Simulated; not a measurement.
# I2O4Sr2Bi2, PBE: a self-consistent calculation at fixed positions

Program: an electronic-structure code (development build), plane waves with its own PAW datasets. The cell is strained, with displaced atoms. It was generated, and needn't be a real material.

## Input

Lengths are in Å, energies in eV and positions fractional. Keys for the starting density, mixing and convergence are left out.

```yaml
crystal:
  lattice:
    - [5.812607, -0.009222, -0.103472]
    - [2.916931, -6.56218, -0.077148]
    - [0.101075, -0.021541, -5.821977]
  atoms:
    - { symbol: I, position: [0.758397, 0.473802, 0.742449] }
    - { symbol: I, position: [0.243382, 0.486968, 0.250268] }
    - { symbol: O, position: [0.233767, 0.988246, 0.042959] }
    - { symbol: O, position: [0.77734, 0.998594, 0.49329] }
    - { symbol: O, position: [0.723272, 0.979234, 0.00722] }
    - { symbol: O, position: [0.248368, 0.980004, 0.525798] }
    - { symbol: Sr, position: [0.384345, 0.227593, 0.723743] }
    - { symbol: Sr, position: [0.592805, 0.801436, 0.244496] }
    - { symbol: Bi, position: [0.055615, 0.882032, 0.761567] }
    - { symbol: Bi, position: [0.924351, 0.161002, 0.210164] }
kpoints:
  mp_grid: { grid: [4, 3, 3], shift: [0.0, 0.0, 0.5] }
magnetization:
  spin_polarized: false
scf:
  occupations: { method: fermi_dirac }
  lower_state_search: "off"
hamiltonian:
  pseudopotentials: { kind: paw }
  xc: pbe
basis:
  ecutwfc: 420
```

## Result

- Free energy: -49183.2963 eV per cell, -4918.3296 eV per atom (its zero depends on the PAW datasets)
- Energy extrapolated to zero smearing: -49183.2963 eV per cell
- Valence electrons: 108
- k-points at the start of the run: 19
- Spin: not polarised

Electrons near each atom are the smooth valence density's integral over a sphere (radii in Å: I 1.40, O 0.95, Sr 1.40, Bi 1.40). The spheres may overlap, only waves up to 11 Å⁻¹ are summed, and the values aren't ionic charges.

| Atom | Electrons |
|---|---|
| I 1 | 15.17 |
| I 2 | 15.17 |
| O 3 | 5.76 |
| O 4 | 5.63 |
| O 5 | 5.65 |
| O 6 | 5.68 |
| Sr 7 | 8.05 |
| Sr 8 | 8.21 |
| Bi 9 | 12.94 |
| Bi 10 | 12.86 |

Long-wave Fourier components of the smooth valence density, as its integral over the cell times exp(-iG·r), in electrons:

| h k l | d, Å | Re | Im |
|---|---|---|---|
| 0 1 0 | 6.557 | 12.9 | -4.20 |
| 0 0 1 | 5.819 | 1.97 | -0.89 |
| 1 1 0 | 5.318 | 10.2 | -1.39 |
| 1 0 0 | 5.306 | 11.6 | 0.40 |
| 0 1 1 | 4.369 | 0.15 | 0.38 |
| 0 1 -1 | 4.336 | 4.41 | -0.21 |
| 1 1 1 | 3.996 | 9.30 | 2.82 |
| 1 0 1 | 3.979 | -7.53 | 2.68 |
| 1 0 -1 | 3.865 | 11.6 | -0.12 |
| 1 1 -1 | 3.859 | -7.00 | -4.97 |
| 1 2 0 | 3.498 | 8.97 | -1.71 |
| 1 -1 0 | 3.488 | 7.34 | 1.88 |
| 0 2 0 | 3.279 | 27.6 | 11.2 |
| 1 2 1 | 3.035 | -46.0 | -3.82 |

This state isn't known to be the ground state.
